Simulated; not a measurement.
# Ni2Ga3Mg2H4O4, a composed functional: a self-consistent calculation at fixed positions

Program: an electronic-structure code (development build), plane waves with its own PAW datasets. The cell is a stack of two films. It was generated, and needn't be a real material.

## Input

Lengths are in Å, energies in eV and positions fractional. Keys for the starting density, mixing and convergence are left out.

```yaml
crystal:
  lattice:
    - [3.713721, -0.007462, 0.034595]
    - [-0.082997, 5.190256, -0.024305]
    - [0.086029, -0.041704, 9.131402]
  atoms:
    - { symbol: Ni, position: [0.146767, 0.549452, 0.347953] }
    - { symbol: Ni, position: [0.649921, 0.272988, 0.206694] }
    - { symbol: Ga, position: [0.140505, 0.418087, 0.070908] }
    - { symbol: Ga, position: [0.14541, 0.041636, 0.343769] }
    - { symbol: Ga, position: [0.639754, 0.785631, 0.206418] }
    - { symbol: Mg, position: [0.051526, 0.614167, 0.674127] }
    - { symbol: Mg, position: [0.541934, 0.116425, 0.866088] }
    - { symbol: H, position: [0.546524, 0.624348, 0.85784] }
    - { symbol: H, position: [0.045947, 0.126325, 0.685158] }
    - { symbol: H, position: [0.879358, 0.112977, 0.522569] }
    - { symbol: O, position: [0.544504, 0.728697, 0.523928] }
    - { symbol: O, position: [0.543545, 0.491526, 0.800162] }
    - { symbol: O, position: [0.050559, 0.990198, 0.741052] }
    - { symbol: H, position: [0.297166, 0.277046, 0.523542] }
    - { symbol: O, position: [0.986914, 0.297611, 0.523791] }
kpoints:
  mp_grid: { grid: [5, 4, 2], shift: [0.5, 0.0, 0.0] }
magnetization:
  spin_polarized: false
scf:
  occupations: { method: fermi_dirac }
  lower_state_search: "off"
hamiltonian:
  pseudopotentials: { kind: paw }
  xc:
    exchange: { pbe: { weight: 1.0, kappa: 0.589, mu: 0.2401 } }
    correlation: pbe
basis:
  ecutwfc: 420
```

## Result

- Free energy: -29233.0486 eV per cell, -1948.8699 eV per atom (its zero depends on the PAW datasets)
- Energy extrapolated to zero smearing: -29232.9700 eV per cell
- Valence electrons: 123
- k-points at the start of the run: 22
- Spin: not polarised

Electrons near each atom are the smooth valence density's integral over a sphere (radii in Å: Ni 1.38, Ga 1.40, Mg 1.40, H 0.66, O 0.95). The spheres may overlap, only waves up to 11 Å⁻¹ are summed, and the values aren't ionic charges.

| Atom | Electrons |
|---|---|
| Ni 1 | 17.57 |
| Ni 2 | 17.76 |
| Ga 3 | 12.05 |
| Ga 4 | 12.18 |
| Ga 5 | 12.03 |
| Mg 6 | 9.13 |
| Mg 7 | 8.95 |
| H 8 | 1.38 |
| H 9 | 1.36 |
| H 10 | 0.91 |
| O 11 | 5.43 |
| O 12 | 5.95 |
| O 13 | 5.95 |
| H 14 | 0.69 |
| O 15 | 5.88 |

Long-wave Fourier components of the smooth valence density, as its integral over the cell times exp(-iG·r), in electrons:

| h k l | d, Å | Re | Im |
|---|---|---|---|
| 0 0 1 | 9.130 | -7.40 | -28.2 |
| 0 1 0 | 5.190 | -16.3 | -9.49 |
| 0 0 2 | 4.565 | -29.8 | 3.13 |
| 0 1 -1 | 4.530 | 6.84 | -19.1 |
| 0 1 1 | 4.494 | -5.57 | -5.93 |
| 1 0 0 | 3.713 | 6.35 | -6.74 |
| 1 0 1 | 3.462 | -17.2 | 11.4 |
| 0 1 -2 | 3.443 | -4.80 | -10.8 |
| 1 0 -1 | 3.417 | -17.4 | 10.1 |
| 0 1 2 | 3.412 | -4.07 | 6.43 |
| 1 -1 0 | 3.045 | -12.4 | 9.05 |
| 0 0 3 | 3.043 | -2.89 | 1.69 |
| 1 1 0 | 2.994 | -5.04 | 10.4 |
| 1 -1 1 | 2.907 | 8.61 | 2.83 |

This state isn't known to be the ground state.
